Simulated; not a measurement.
# Mn2Nb2O8, PBE: a self-consistent calculation at fixed positions

Program: an electronic-structure code (development build), plane waves with its own PAW datasets. The cell is a known structure type with other elements put in, then strained and with its atoms displaced. It was generated, and needn't be a real material.

## Input

Lengths are in Å, energies in eV and positions fractional. Keys for the starting density, mixing and convergence are left out.

```yaml
crystal:
  lattice:
    - [5.148621, -0.000118, 0.000385]
    - [-0.000133, 5.783268, 0.000929]
    - [-0.004655, 0.000768, 4.783985]
  atoms:
    - { symbol: Mn, position: [0.228575, 0.649386, 0.535436] }
    - { symbol: Mn, position: [0.751903, 0.31679, 0.52547] }
    - { symbol: Nb, position: [0.271052, 0.166938, 0.99984] }
    - { symbol: Nb, position: [0.768666, 0.795282, 0.995937] }
    - { symbol: O, position: [0.914216, 0.12722, 0.736678] }
    - { symbol: O, position: [0.6007, 0.104506, 0.268247] }
    - { symbol: O, position: [0.106076, 0.908645, 0.251605] }
    - { symbol: O, position: [0.426501, 0.848031, 0.779148] }
    - { symbol: O, position: [0.415152, 0.398526, 0.763237] }
    - { symbol: O, position: [0.093345, 0.38154, 0.273532] }
    - { symbol: O, position: [0.588221, 0.614183, 0.253959] }
    - { symbol: O, position: [0.915702, 0.625394, 0.739594] }
kpoints:
  mp_grid: { grid: [4, 3, 4], shift: [0.0, 0.5, 0.5] }
magnetization:
  spin_polarized: false
scf:
  occupations: { method: fermi_dirac }
  lower_state_search: "off"
hamiltonian:
  pseudopotentials: { kind: paw }
  xc: pbe
basis:
  ecutwfc: 420
```

## Result

- Free energy: -21442.9705 eV per cell, -1786.9142 eV per atom (its zero depends on the PAW datasets)
- Energy extrapolated to zero smearing: -21442.7083 eV per cell
- Valence electrons: 104
- k-points at the start of the run: 24
- Spin: not polarised

Electrons near each atom are the smooth valence density's integral over a sphere (radii in Å: Mn 1.40, Nb 1.40, O 0.95). The spheres may overlap, only waves up to 11 Å⁻¹ are summed, and the values aren't ionic charges.

| Atom | Electrons |
|---|---|
| Mn 1 | 14.80 |
| Mn 2 | 15.14 |
| Nb 3 | 11.48 |
| Nb 4 | 12.06 |
| O 5 | 5.69 |
| O 6 | 5.61 |
| O 7 | 5.62 |
| O 8 | 5.67 |
| O 9 | 5.69 |
| O 10 | 5.60 |
| O 11 | 5.65 |
| O 12 | 5.86 |

Long-wave Fourier components of the smooth valence density, as its integral over the cell times exp(-iG·r), in electrons:

| h k l | d, Å | Re | Im |
|---|---|---|---|
| 0 1 0 | 5.783 | -5.55 | 0.29 |
| 1 0 0 | 5.149 | 1.27 | 0.15 |
| 0 0 1 | 4.784 | -6.68 | 4.82 |
| 1 -1 0 | 3.846 | -5.33 | 0.07 |
| 1 1 0 | 3.845 | 4.99 | 1.68 |
| 0 1 1 | 3.687 | 15.5 | -0.74 |
| 0 1 -1 | 3.686 | 19.4 | 7.50 |
| 1 0 -1 | 3.506 | -3.46 | -1.55 |
| 1 0 1 | 3.503 | -3.68 | -0.69 |
| 1 -1 -1 | 2.999 | 31.4 | -0.77 |
| 1 1 -1 | 2.998 | -26.0 | -7.18 |
| 1 1 1 | 2.997 | -29.7 | 0.40 |
| 1 -1 1 | 2.996 | 28.5 | -7.28 |
| 0 2 0 | 2.892 | -14.9 | -4.80 |

This state isn't known to be the ground state.
